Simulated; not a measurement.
# Ce5As5SnCu2Mn, PBE: a self-consistent calculation at fixed positions

Program: an electronic-structure code (development build), plane waves with its own PAW datasets. The cell is a stack of two films. It was generated, and needn't be a real material.

## Input

Lengths are in Å, energies in eV and positions fractional. Keys for the starting density, mixing and convergence are left out.

```yaml
crystal:
  lattice:
    - [4.440838, -0.001676, 0.000475]
    - [2.22187, -3.837293, -0.002806]
    - [0.002354, 0.017426, 22.03238]
  atoms:
    - { symbol: Ce, position: [0.572914, 0.526181, 0.041831] }
    - { symbol: Ce, position: [0.919438, 0.842695, 0.198579] }
    - { symbol: Ce, position: [0.250567, 0.19461, 0.367213] }
    - { symbol: Ce, position: [0.589468, 0.528278, 0.527215] }
    - { symbol: Ce, position: [0.905074, 0.874176, 0.685178] }
    - { symbol: As, position: [0.224629, 0.204431, 0.122712] }
    - { symbol: As, position: [0.568938, 0.524495, 0.281127] }
    - { symbol: As, position: [0.918883, 0.859175, 0.443577] }
    - { symbol: As, position: [0.210783, 0.206295, 0.601921] }
    - { symbol: As, position: [0.56267, 0.553125, 0.763849] }
    - { symbol: Sn, position: [0.060116, 0.271896, 0.950234] }
    - { symbol: Cu, position: [0.062335, 0.282285, 0.829786] }
    - { symbol: Cu, position: [0.721534, 0.944163, 0.911474] }
    - { symbol: Mn, position: [0.398655, 0.609674, 0.871131] }
kpoints:
  mp_grid: { grid: [5, 5, 1], shift: [0.5, 0.0, 0.0] }
magnetization:
  spin_polarized: false
scf:
  occupations: { method: fermi_dirac }
  lower_state_search: "off"
hamiltonian:
  pseudopotentials: { kind: paw }
  xc: pbe
basis:
  ecutwfc: 420
```

## Result

- Free energy: -80341.8329 eV per cell, -5738.7023 eV per atom (its zero depends on the PAW datasets)
- Energy extrapolated to zero smearing: -80341.0530 eV per cell
- Valence electrons: 202
- k-points at the start of the run: 13
- Spin: not polarised

Electrons near each atom are the smooth valence density's integral over a sphere (radii in Å: Ce 1.40, As 1.40, Sn 1.40, Cu 1.40, Mn 1.40). The spheres may overlap, only waves up to 11 Å⁻¹ are summed, and the values aren't ionic charges.

| Atom | Electrons |
|---|---|
| Ce 1 | 9.32 |
| Ce 2 | 9.23 |
| Ce 3 | 9.22 |
| Ce 4 | 9.24 |
| Ce 5 | 9.22 |
| As 6 | 14.11 |
| As 7 | 14.04 |
| As 8 | 14.09 |
| As 9 | 14.12 |
| As 10 | 14.10 |
| Sn 11 | 12.42 |
| Cu 12 | 18.42 |
| Cu 13 | 18.47 |
| Mn 14 | 14.23 |

Long-wave Fourier components of the smooth valence density, as its integral over the cell times exp(-iG·r), in electrons:

| h k l | d, Å | Re | Im |
|---|---|---|---|
| 0 0 1 | 22.032 | 22.7 | 25.0 |
| 0 0 2 | 11.016 | -1.32 | 30.8 |
| 0 0 3 | 7.344 | -22.8 | 19.0 |
| 0 0 4 | 5.508 | -23.5 | 1.36 |
| 0 0 5 | 4.407 | -11.3 | -5.43 |
| 1 1 0 | 3.845 | -4.71 | -19.7 |
| 1 0 0 | 3.842 | 4.86 | -2.19 |
| 0 1 0 | 3.837 | -9.76 | -14.1 |
| 1 1 -1 | 3.788 | -17.1 | -9.74 |
| 1 1 1 | 3.787 | 5.05 | -11.6 |
| 1 0 1 | 3.786 | -3.65 | 4.41 |
| 1 0 -1 | 3.784 | -2.45 | -3.71 |
| 0 1 -1 | 3.781 | -9.08 | -5.89 |
| 0 1 1 | 3.779 | 0.77 | -15.2 |

This state isn't known to be the ground state.
